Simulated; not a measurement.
# KI2, r2SCANh: a self-consistent calculation at fixed positions

Program: an electronic-structure code (development build), plane waves with its own PAW datasets. The cell is a crystal's, with a point defect. It was generated, and needn't be a real material.

## Input

Lengths are in Å, energies in eV and positions fractional. Keys for the starting density, mixing and convergence are left out.

```yaml
crystal:
  lattice:
    - [-7.159513, 3.6459, 3.580525]
    - [3.571781, -0.045074, 3.609648]
    - [3.533176, 3.559207, -0.006469]
  atoms:
    - { symbol: K, position: [0.013027, 0.010159, 0.009158] }
    - { symbol: I, position: [0.24122, 0.758564, 0.733844] }
    - { symbol: I, position: [0.742196, 0.257411, 0.237124] }
kpoints:
  mp_grid: { grid: [1, 3, 3], shift: [0, 0, 0] }
magnetization:
  spin_polarized: false
scf:
  occupations: { method: fermi_dirac }
hamiltonian:
  pseudopotentials: { kind: paw }
  xc: r2scanh
basis:
  ecutwfc: 500
```

## Result

The hybrid ran on the mesh above. Its free energy and density were then corrected to a 2×4×4 mesh, by adding the change that an r2SCAN run showed between the two meshes.

- Free energy: -16600.4967 eV per cell, -5533.4989 eV per atom (its zero depends on the PAW datasets)
- Valence electrons: 43
- k-points at the start of the run: 5
- Spin: not polarised

Electrons near each atom are the smooth valence density's integral over a sphere (radii in Å: K 1.40, I 1.40). The spheres may overlap, only waves up to 11 Å⁻¹ are summed, and the values aren't ionic charges.

| Atom | Electrons |
|---|---|
| K 1 | 7.81 |
| I 2 | 15.01 |
| I 3 | 14.97 |

Long-wave Fourier components of the smooth valence density, as its integral over the cell times exp(-iG·r), in electrons:

| h k l | d, Å | Re | Im |
|---|---|---|---|
| 1 0 0 | 8.308 | 8.05 | -0.67 |
| 0 1 0 | 4.360 | 6.52 | -0.39 |
| 0 0 1 | 4.315 | 6.12 | -0.38 |
| 1 -1 -1 | 4.287 | 6.47 | 0.28 |
| 1 -1 0 | 4.181 | -18.9 | -2.72 |
| 2 0 0 | 4.154 | -19.0 | -3.68 |
| 1 0 -1 | 4.122 | -18.9 | 0.83 |
| 0 1 1 | 4.112 | -18.9 | -1.80 |
| 1 1 0 | 3.604 | 29.0 | -0.80 |
| 1 0 1 | 3.592 | 28.7 | 2.51 |
| 2 -1 -1 | 3.566 | 28.8 | 1.21 |
| 2 -1 0 | 3.319 | 5.14 | -0.58 |
| 1 1 1 | 3.282 | 5.02 | -1.12 |
| 2 0 -1 | 3.279 | 5.40 | -0.56 |

This state isn't known to be the ground state.
